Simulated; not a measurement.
# PdI2Cs2Br4, r2SCAN: a self-consistent calculation at fixed positions

Program: an electronic-structure code (development build), plane waves with its own PAW datasets. The cell is a slab in vacuum. It was generated, and needn't be a real material.

## Input

Lengths are in Å, energies in eV and positions fractional. Keys for the starting density, mixing and convergence are left out.

```yaml
crystal:
  lattice:
    - [7.349545, 0.0, 0.0]
    - [2.753983, 6.76505, 0.0]
    - [0.0, 0.0, 22.26844068]
  atoms:
    - { symbol: Pd, position: [0.861526, 0.841141, 0.44602122] }
    - { symbol: I, position: [0.075021, 0.020446, 0.53056868] }
    - { symbol: I, position: [0.209731, 0.228706, 0.61829388] }
    - { symbol: Cs, position: [0.47503, 0.496741, 0.50294463] }
    - { symbol: Cs, position: [0.22976, 0.217785, 0.38170612] }
    - { symbol: Br, position: [0.780536, 0.131061, 0.38760094] }
    - { symbol: Br, position: [0.554532, 0.957472, 0.51339118] }
    - { symbol: Br, position: [0.953471, 0.56961, 0.49187377] }
    - { symbol: Br, position: [0.187546, 0.733744, 0.38441702] }
kpoints:
  mp_grid: { grid: [3, 3, 1], shift: [0.0, 0.5, 0.0] }
magnetization:
  spin_polarized: false
scf:
  occupations: { method: cold, width: 0.1504 }
  lower_state_search: "off"
hamiltonian:
  pseudopotentials: { kind: paw }
  xc: r2scan
efield:
  axis: 3
  dipole_correction: true
basis:
  ecutwfc: 500
```

## Result

- Free energy: -44592.8594 eV per cell, -4954.7622 eV per atom (its zero depends on the PAW datasets)
- Energy extrapolated to zero smearing: -44592.8594 eV per cell
- Valence electrons: 98
- k-points at the start of the run: 5
- Spin: not polarised

Electrons near each atom are the smooth valence density's integral over a sphere (radii in Å: Pd 1.40, I 1.40, Cs 1.40, Br 1.40). The spheres may overlap, only waves up to 11 Å⁻¹ are summed, and the values aren't ionic charges.

| Atom | Electrons |
|---|---|
| Pd 1 | 17.58 |
| I 2 | 14.98 |
| I 3 | 15.01 |
| Cs 4 | 6.69 |
| Cs 5 | 6.68 |
| Br 6 | 6.20 |
| Br 7 | 6.06 |
| Br 8 | 6.48 |
| Br 9 | 6.08 |

Long-wave Fourier components of the smooth valence density, as its integral over the cell times exp(-iG·r), in electrons:

| h k l | d, Å | Re | Im |
|---|---|---|---|
| 0 0 1 | 22.268 | -85.1 | -5.91 |
| 0 0 2 | 11.134 | 53.7 | 9.07 |
| 0 0 3 | 7.423 | -20.2 | -8.61 |
| 1 0 0 | 6.807 | 25.4 | -12.8 |
| 0 1 0 | 6.765 | 24.2 | -4.42 |
| 1 0 1 | 6.510 | -11.5 | 5.62 |
| 1 0 -1 | 6.510 | -33.0 | 9.71 |
| 0 1 1 | 6.473 | -9.92 | -1.29 |
| 0 1 -1 | 6.473 | -32.9 | 1.10 |
| 1 1 0 | 6.080 | -7.28 | 7.50 |
| 1 1 1 | 5.865 | 17.1 | -15.1 |
| 1 1 -1 | 5.865 | -8.24 | 0.51 |
| 1 0 2 | 5.808 | -3.40 | 7.75 |
| 1 0 -2 | 5.808 | 32.2 | 0.69 |

This state isn't known to be the ground state.
